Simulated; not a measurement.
# Mn2Cl4, PBE +U: a self-consistent calculation at fixed positions

Program: an electronic-structure code (development build), plane waves with its own PAW datasets. The cell matches entry 9009130 of the Crystallography Open Database, at 0.998 times its volume per atom.

## Input

Lengths are in Å, energies in eV and positions fractional. Keys for the starting density, mixing and convergence are left out.

```yaml
crystal:
  lattice:
    - [3.683567, -2.126705, 5.819486]
    - [-1.841784, 3.190063, 0.0]
    - [3.683567, 2.126705, -5.819486]
  atoms:
    - { symbol: Mn, position: [0.0, 0.0, 0.0], spin: 4.5 }
    - { symbol: Mn, position: [0.5, 0.0, 0.5], spin: 4.5 }
    - { symbol: Cl, position: [0.0, 0.5, 0.25] }
    - { symbol: Cl, position: [0.5, 0.5, 0.75] }
    - { symbol: Cl, position: [0.0, 0.5, 0.75] }
    - { symbol: Cl, position: [0.5, 0.5, 0.25] }
kpoints:
  mp_grid: { grid: [4, 6, 3], shift: [0.0, 0.0, 0.0] }
magnetization:
  spin_polarized: true
scf:
  occupations: { method: tetrahedron }
hamiltonian:
  pseudopotentials: { kind: paw }
  xc: pbe
  hubbard:
    projectors: all-electron-ortho-atomic
    sites: [{ species: Mn, l: d, u_eff: 5.54 }]
    double_counting: amf
basis:
  ecutwfc: 420
```

## Result

- Free energy: -12128.7749 eV per cell, -2021.4625 eV per atom (its zero depends on the PAW datasets)
- Valence electrons: 58
- k-points at the start of the run: 38 (the crystal's symmetry wasn't imposed)
- Spin: collinear
- Total spin moment of the cell: about 2.0 μB

Electrons near each atom are the smooth valence density's integral over a sphere (radii in Å: Mn 1.40, Cl 1.28). The spheres may overlap, only waves up to 11 Å⁻¹ are summed, and the values aren't ionic charges. The spin moments are the program's own, from other spheres that don't overlap.

| Atom | Electrons | Spin moment, μB |
|---|---|---|
| Mn 1 | 13.80 | 0.88 |
| Mn 2 | 13.80 | 0.88 |
| Cl 3 | 6.23 | 0.02 |
| Cl 4 | 6.23 | 0.02 |
| Cl 5 | 6.23 | 0.02 |
| Cl 6 | 6.23 | 0.02 |

Long-wave Fourier components of the smooth valence density, as its integral over the cell times exp(-iG·r), in electrons:

| h k l | d, Å | Re | Im |
|---|---|---|---|
| 1 0 -1 | 5.819 | 26.3 | 0.00 |
| 1 -1 1 | 3.138 | 21.0 | 0.00 |
| 1 0 1 | 3.138 | 20.9 | 0.00 |
| 1 -1 -1 | 3.138 | 21.0 | 0.00 |
| 0 1 0 | 2.996 | 6.47 | 0.00 |
| 2 -1 0 | 2.996 | 6.47 | 0.00 |
| 0 0 2 | 2.996 | 6.47 | 0.00 |
| 2 0 -2 | 2.910 | 6.87 | 0.00 |
| 0 1 -2 | 2.575 | 29.5 | 0.00 |
| 2 0 0 | 2.575 | 29.5 | 0.00 |
| 2 -1 -2 | 2.575 | 29.5 | 0.00 |
| 1 1 -1 | 2.355 | 17.3 | 0.00 |
| 3 -1 -1 | 2.355 | 17.3 | 0.00 |
| 1 0 -3 | 2.355 | 17.3 | 0.00 |

This state isn't known to be the ground state.
